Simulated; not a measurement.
# Au3Ga3Mg3, PBE with spin-orbit coupling: a self-consistent calculation at fixed positions

Program: an electronic-structure code (development build), plane waves with its own PAW datasets. The cell matches entry 2019455 of the Crystallography Open Database, at 1.033 times its volume per atom.

## Input

Lengths are in Å, energies in eV and positions fractional. Keys for the starting density, mixing and convergence are left out.

```yaml
crystal:
  lattice:
    - [7.448961, 0.0, 0.0]
    - [-3.724481, 6.450991, 0.0]
    - [0.0, 0.0, 3.410779]
  atoms:
    - { symbol: Au, position: [0.0, 0.0, 0.0] }
    - { symbol: Au, position: [0.3333, 0.6667, 0.5] }
    - { symbol: Au, position: [0.6667, 0.3333, 0.5] }
    - { symbol: Ga, position: [0.2816, 0.0, 0.5] }
    - { symbol: Ga, position: [0.7184, 0.7184, 0.5] }
    - { symbol: Ga, position: [0.0, 0.2816, 0.5] }
    - { symbol: Mg, position: [0.6152, 0.0, 0.0] }
    - { symbol: Mg, position: [0.3848, 0.3848, 0.0] }
    - { symbol: Mg, position: [0.0, 0.6152, 0.0] }
kpoints:
  mp_grid: { grid: [3, 3, 5], shift: [0.0, 0.0, 0.0] }
magnetization:
  noncollinear: true
  spin_orbit: true
scf:
  occupations: { method: cold, width: 0.1168 }
hamiltonian:
  pseudopotentials: { kind: paw_fr }
  xc: pbe
basis:
  ecutwfc: 420
```

## Result

- Free energy: -56685.2117 eV per cell, -6298.3569 eV per atom (its zero depends on the PAW datasets)
- Energy extrapolated to zero smearing: -56685.2063 eV per cell
- Valence electrons: 126
- k-points at the start of the run: 12
- Spin: spinor wavefunctions, with every site's spin moment under 0.01 μB

Electrons near each atom are the smooth valence density's integral over a sphere (radii in Å: Au 1.40, Ga 1.40, Mg 1.40). The spheres may overlap, only waves up to 11 Å⁻¹ are summed, and the values aren't ionic charges.

| Atom | Electrons |
|---|---|
| Au 1 | 17.95 |
| Au 2 | 17.96 |
| Au 3 | 17.96 |
| Ga 4 | 12.01 |
| Ga 5 | 12.01 |
| Ga 6 | 12.01 |
| Mg 7 | 8.95 |
| Mg 8 | 8.95 |
| Mg 9 | 8.95 |

Long-wave Fourier components of the smooth valence density, as its integral over the cell times exp(-iG·r), in electrons:

| h k l | d, Å | Re | Im |
|---|---|---|---|
| 0 1 0 | 6.451 | 2.64 | 0.00 |
| 1 0 0 | 6.451 | 2.64 | 0.00 |
| 1 -1 0 | 6.451 | 2.62 | 0.00 |
| 1 1 0 | 3.724 | 17.3 | -5.71 |
| 1 -2 0 | 3.724 | 17.3 | -5.71 |
| 2 -1 0 | 3.724 | 17.3 | 5.71 |
| 0 0 1 | 3.411 | -19.7 | 0.00 |
| 0 2 0 | 3.225 | 1.08 | 0.00 |
| 2 0 0 | 3.225 | 1.08 | 0.00 |
| 2 -2 0 | 3.225 | 1.11 | 0.00 |
| 0 1 1 | 3.015 | 14.5 | 0.00 |
| 0 1 -1 | 3.015 | 14.5 | 0.00 |
| 1 0 1 | 3.015 | 14.5 | 0.00 |
| 1 0 -1 | 3.015 | 14.5 | 0.00 |

This state isn't known to be the ground state.
